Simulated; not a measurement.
# NiEuTb2O5, a composed functional: a self-consistent calculation at fixed positions

Program: an electronic-structure code (development build), plane waves with its own PAW datasets. The cell is a known structure type with other elements put in, at an estimated volume. It was generated, and needn't be a real material.

## Input

Lengths are in Å, energies in eV and positions fractional. Keys for the starting density, mixing and convergence are left out.

```yaml
crystal:
  lattice:
    - [0.0, 5.744869, 0.0]
    - [3.747041, 0.0, 0.0]
    - [1.873521, 2.872435, -5.649286]
  atoms:
    - { symbol: Ni, position: [0.5, 0.5, 0.0] }
    - { symbol: Eu, position: [0.0, 0.0, 0.0] }
    - { symbol: Tb, position: [0.7028, 0.2028, 0.5944] }
    - { symbol: Tb, position: [0.2972, 0.7972, 0.4056] }
    - { symbol: O, position: [0.086, 0.325, 0.35] }
    - { symbol: O, position: [0.564, 0.325, 0.35] }
    - { symbol: O, position: [0.914, 0.675, 0.65] }
    - { symbol: O, position: [0.436, 0.675, 0.65] }
    - { symbol: O, position: [0.5, 0.0, 0.0] }
kpoints:
  mp_grid: { grid: [4, 5, 3], shift: [0.5, 0.5, 0.5] }
magnetization:
  spin_polarized: false
scf:
  occupations: { method: fermi_dirac }
hamiltonian:
  pseudopotentials: { kind: paw }
  xc: { exchange: r2scan, correlation: pbe }
basis:
  ecutwfc: 500
```

## Result

- Free energy: -37369.1686 eV per cell, -4152.1298 eV per atom (its zero depends on the PAW datasets)
- Energy extrapolated to zero smearing: -37369.0441 eV per cell
- Valence electrons: 103
- k-points at the start of the run: 30 (the crystal's symmetry wasn't imposed)
- Spin: not polarised

Electrons near each atom are the smooth valence density's integral over a sphere (radii in Å: Ni 1.38, Eu 1.40, Tb 1.40, O 0.95). The spheres may overlap, only waves up to 11 Å⁻¹ are summed, and the values aren't ionic charges.

| Atom | Electrons |
|---|---|
| Ni 1 | 17.88 |
| Eu 2 | 14.53 |
| Tb 3 | 17.29 |
| Tb 4 | 17.29 |
| O 5 | 5.75 |
| O 6 | 5.76 |
| O 7 | 5.76 |
| O 8 | 5.75 |
| O 9 | 5.82 |

Long-wave Fourier components of the smooth valence density, as its integral over the cell times exp(-iG·r), in electrons:

| h k l | d, Å | Re | Im |
|---|---|---|---|
| 0 0 1 | 5.649 | -4.05 | 0.00 |
| 1 0 1 | 5.121 | -18.1 | 0.01 |
| 1 0 0 | 5.121 | -18.1 | 0.01 |
| 0 1 1 | 3.557 | -0.17 | 0.00 |
| 0 1 0 | 3.557 | -0.17 | 0.00 |
| 1 0 2 | 3.150 | 11.5 | -0.01 |
| 1 0 -1 | 3.150 | 11.5 | -0.01 |
| 1 -1 0 | 3.139 | -3.61 | -0.02 |
| 1 1 1 | 3.139 | -3.61 | -0.02 |
| 2 0 1 | 2.872 | 31.6 | 0.00 |
| 0 0 2 | 2.825 | 29.5 | 0.00 |
| 1 1 2 | 2.744 | 34.9 | 0.00 |
| 1 -1 -1 | 2.744 | 34.9 | 0.00 |
| 1 -1 1 | 2.744 | 34.9 | 0.00 |

This state isn't known to be the ground state.
